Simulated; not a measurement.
# Mn2Sn4, r2SCAN: a self-consistent calculation at fixed positions

Program: an electronic-structure code (development build), plane waves with its own PAW datasets. The cell is strained, with displaced atoms. It was generated, and needn't be a real material.

## Input

Lengths are in Å, energies in eV and positions fractional. Keys for the starting density, mixing and convergence are left out.

```yaml
crystal:
  lattice:
    - [-0.04002, -0.00529, 5.339613]
    - [3.241619, -3.305126, 2.648523]
    - [3.316666, 3.340153, -2.697574]
  atoms:
    - { symbol: Mn, position: [0.295556, 0.931666, 0.005803] }
    - { symbol: Mn, position: [0.770529, 0.965644, 0.96505] }
    - { symbol: Sn, position: [0.12713, 0.199717, 0.498488] }
    - { symbol: Sn, position: [0.326718, 0.511196, 0.192721] }
    - { symbol: Sn, position: [0.818682, 0.82658, 0.474028] }
    - { symbol: Sn, position: [0.65421, 0.494907, 0.844982] }
kpoints:
  mp_grid: { grid: [4, 4, 4], shift: [0.5, 0.0, 0.5] }
magnetization:
  spin_polarized: false
scf:
  occupations: { method: fermi_dirac }
  lower_state_search: "off"
hamiltonian:
  pseudopotentials: { kind: paw }
  xc: r2scan
basis:
  ecutwfc: 500
```

## Result

- Free energy: -31959.6060 eV per cell, -5326.6010 eV per atom (its zero depends on the PAW datasets)
- Energy extrapolated to zero smearing: -31959.5033 eV per cell
- Valence electrons: 86
- k-points at the start of the run: 32
- Spin: not polarised

Electrons near each atom are the smooth valence density's integral over a sphere (radii in Å: Mn 1.40, Sn 1.40). The spheres may overlap, only waves up to 11 Å⁻¹ are summed, and the values aren't ionic charges.

| Atom | Electrons |
|---|---|
| Mn 1 | 14.67 |
| Mn 2 | 14.56 |
| Sn 3 | 12.25 |
| Sn 4 | 12.33 |
| Sn 5 | 12.36 |
| Sn 6 | 12.37 |

Long-wave Fourier components of the smooth valence density, as its integral over the cell times exp(-iG·r), in electrons:

| h k l | d, Å | Re | Im |
|---|---|---|---|
| 0 0 1 | 4.691 | 13.6 | -0.73 |
| 0 1 0 | 4.641 | 10.8 | 7.80 |
| 1 0 -1 | 4.171 | -1.10 | 0.45 |
| 1 1 -1 | 4.165 | 3.89 | -1.46 |
| 1 0 0 | 4.157 | -1.05 | 1.73 |
| 1 1 0 | 4.110 | 1.11 | -0.42 |
| 0 1 -1 | 3.320 | 4.13 | 5.48 |
| 0 1 1 | 3.279 | 7.43 | 9.88 |
| 2 1 -1 | 2.670 | 9.71 | 9.28 |
| 1 1 -2 | 2.608 | -14.2 | -3.81 |
| 1 0 -2 | 2.599 | 26.4 | 2.85 |
| 1 0 1 | 2.589 | -24.9 | -0.52 |
| 1 -1 0 | 2.587 | 17.0 | 5.79 |
| 1 -1 -1 | 2.581 | -22.1 | -3.17 |

This state isn't known to be the ground state.
